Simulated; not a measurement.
# TbO2, PBE with spin-orbit coupling: a self-consistent calculation at fixed positions

Program: an electronic-structure code (development build), plane waves with its own PAW datasets. The cell is a known structure type with other elements put in, at an estimated volume. It was generated, and needn't be a real material.

## Input

Lengths are in Å, energies in eV and positions fractional. Keys for the starting density, mixing and convergence are left out.

```yaml
crystal:
  lattice:
    - [0.0, 2.823219, 2.823219]
    - [2.823219, 0.0, 2.823219]
    - [2.823219, 2.823219, 0.0]
  atoms:
    - { symbol: Tb, position: [0.0, 0.0, 0.0], spin: 6, spin_axis: [0.26563, -0.51484, -0.8151] }
    - { symbol: O, position: [0.25, 0.25, 0.25] }
    - { symbol: O, position: [0.75, 0.75, 0.75] }
kpoints:
  mp_grid: { grid: [6, 6, 6], shift: [0.0, 0.0, 0.0] }
magnetization:
  noncollinear: true
  spin_orbit: true
scf:
  occupations: { method: gaussian, width: 0.2189 }
hamiltonian:
  pseudopotentials: { kind: paw_fr }
  xc: pbe
basis:
  ecutwfc: 420
```

## Result

- Free energy: -11093.2855 eV per cell, -3697.7618 eV per atom (its zero depends on the PAW datasets)
- Energy extrapolated to zero smearing: -11093.2659 eV per cell
- Valence electrons: 31
- k-points at the start of the run: 112
- Spin: spinor wavefunctions
- Total spin moment of the cell: about (-0.1, 0.0, -6.8) μB

Electrons near each atom are the smooth valence density's integral over a sphere (radii in Å: Tb 1.40, O 0.95). The spheres may overlap, only waves up to 11 Å⁻¹ are summed, and the values aren't ionic charges. The spin moments are the program's own, under a smooth weight round each atom that overlaps its neighbours', so an atom can show some of a neighbour's spin and they needn't add up to the total.

| Atom | Electrons | Spin moment (x, y, z), μB |
|---|---|---|
| Tb 1 | 16.52 | -0.13, -0.03, -5.93 |
| O 2 | 5.56 | -0.01, 0.00, -0.41 |
| O 3 | 5.56 | -0.01, 0.00, -0.41 |

Long-wave Fourier components of the smooth valence density, as its integral over the cell times exp(-iG·r), in electrons:

| h k l | d, Å | Re | Im |
|---|---|---|---|
| 0 0 1 | 3.260 | 12.1 | 0.00 |
| 0 1 0 | 3.260 | 12.1 | 0.00 |
| 1 0 0 | 3.260 | 12.1 | 0.00 |
| 1 1 1 | 3.260 | 12.1 | 0.00 |
| 0 1 1 | 2.823 | 2.21 | 0.00 |
| 1 0 1 | 2.823 | 2.21 | 0.00 |
| 1 1 0 | 2.823 | 2.21 | 0.00 |
| 0 1 -1 | 1.996 | 13.5 | 0.00 |
| 1 0 -1 | 1.996 | 13.5 | 0.00 |
| 1 1 2 | 1.996 | 13.5 | 0.00 |
| 1 2 1 | 1.996 | 13.5 | 0.00 |
| 1 -1 0 | 1.996 | 13.5 | 0.00 |
| 2 1 1 | 1.996 | 13.5 | 0.00 |
| 0 1 2 | 1.702 | 5.85 | 0.00 |

This state isn't known to be the ground state. An open f shell has many self-consistent states, and a run often ends in a higher one.
